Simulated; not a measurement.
# W2O4, r2SCAN: a self-consistent calculation at fixed positions

Program: an electronic-structure code (development build), plane waves with its own PAW datasets. The cell is a known structure type with other elements put in, at an estimated volume. It was generated, and needn't be a real material.

## Input

Lengths are in Å, energies in eV and positions fractional. Keys for the starting density, mixing and convergence are left out.

```yaml
crystal:
  lattice:
    - [4.68424736, 0.0, 0.0]
    - [0.0, 4.68424736, 0.0]
    - [0.0, 0.0, 3.07919785]
  atoms:
    - { symbol: W, position: [0.0, 0.0, 0.0], spin: 2.0 }
    - { symbol: W, position: [0.5, 0.5, 0.5], spin: 2.0 }
    - { symbol: O, position: [0.304, 0.304, 0.0] }
    - { symbol: O, position: [0.696, 0.696, 0.0] }
    - { symbol: O, position: [0.804, 0.196, 0.5] }
    - { symbol: O, position: [0.196, 0.804, 0.5] }
kpoints:
  mp_grid: { grid: [4, 4, 6], shift: [0.0, 0.0, 0.5] }
magnetization:
  spin_polarized: true
scf:
  occupations: { method: fermi_dirac }
hamiltonian:
  pseudopotentials: { kind: paw }
  xc: r2scan
basis:
  ecutwfc: 500
```

## Result

- Free energy: -23069.5288 eV per cell, -3844.9215 eV per atom (its zero depends on the PAW datasets)
- Energy extrapolated to zero smearing: -23069.4880 eV per cell
- Valence electrons: 52
- k-points at the start of the run: 18
- Spin: collinear
- Total spin moment of the cell: about 4.0 μB

Electrons near each atom are the smooth valence density's integral over a sphere (radii in Å: W 1.40, O 0.95). The spheres may overlap, only waves up to 11 Å⁻¹ are summed, and the values aren't ionic charges. The spin moments are the program's own, from other spheres that don't overlap.

| Atom | Electrons | Spin moment, μB |
|---|---|---|
| W 1 | 12.96 | 0.98 |
| W 2 | 12.96 | 0.98 |
| O 3 | 5.87 | 0.04 |
| O 4 | 5.87 | 0.04 |
| O 5 | 5.87 | 0.04 |
| O 6 | 5.87 | 0.04 |

Long-wave Fourier components of the smooth valence density, as its integral over the cell times exp(-iG·r), in electrons:

| h k l | d, Å | Re | Im |
|---|---|---|---|
| 1 1 0 | 3.312 | 18.1 | 0.00 |
| 1 -1 0 | 3.312 | 18.1 | 0.00 |
| 0 1 1 | 2.573 | 6.71 | 0.00 |
| 0 1 -1 | 2.573 | 6.71 | 0.00 |
| 1 0 1 | 2.573 | 6.71 | 0.00 |
| 1 0 -1 | 2.573 | 6.71 | 0.00 |
| 0 2 0 | 2.342 | -0.82 | 0.00 |
| 2 0 0 | 2.342 | -0.82 | 0.00 |
| 1 1 1 | 2.255 | -12.6 | 0.00 |
| 1 1 -1 | 2.255 | -12.6 | 0.00 |
| 1 -1 1 | 2.255 | 12.6 | 0.00 |
| 1 -1 -1 | 2.255 | 12.6 | 0.00 |
| 1 2 0 | 2.095 | 7.75 | 0.00 |
| 1 -2 0 | 2.095 | -7.75 | 0.00 |

This state isn't known to be the ground state.
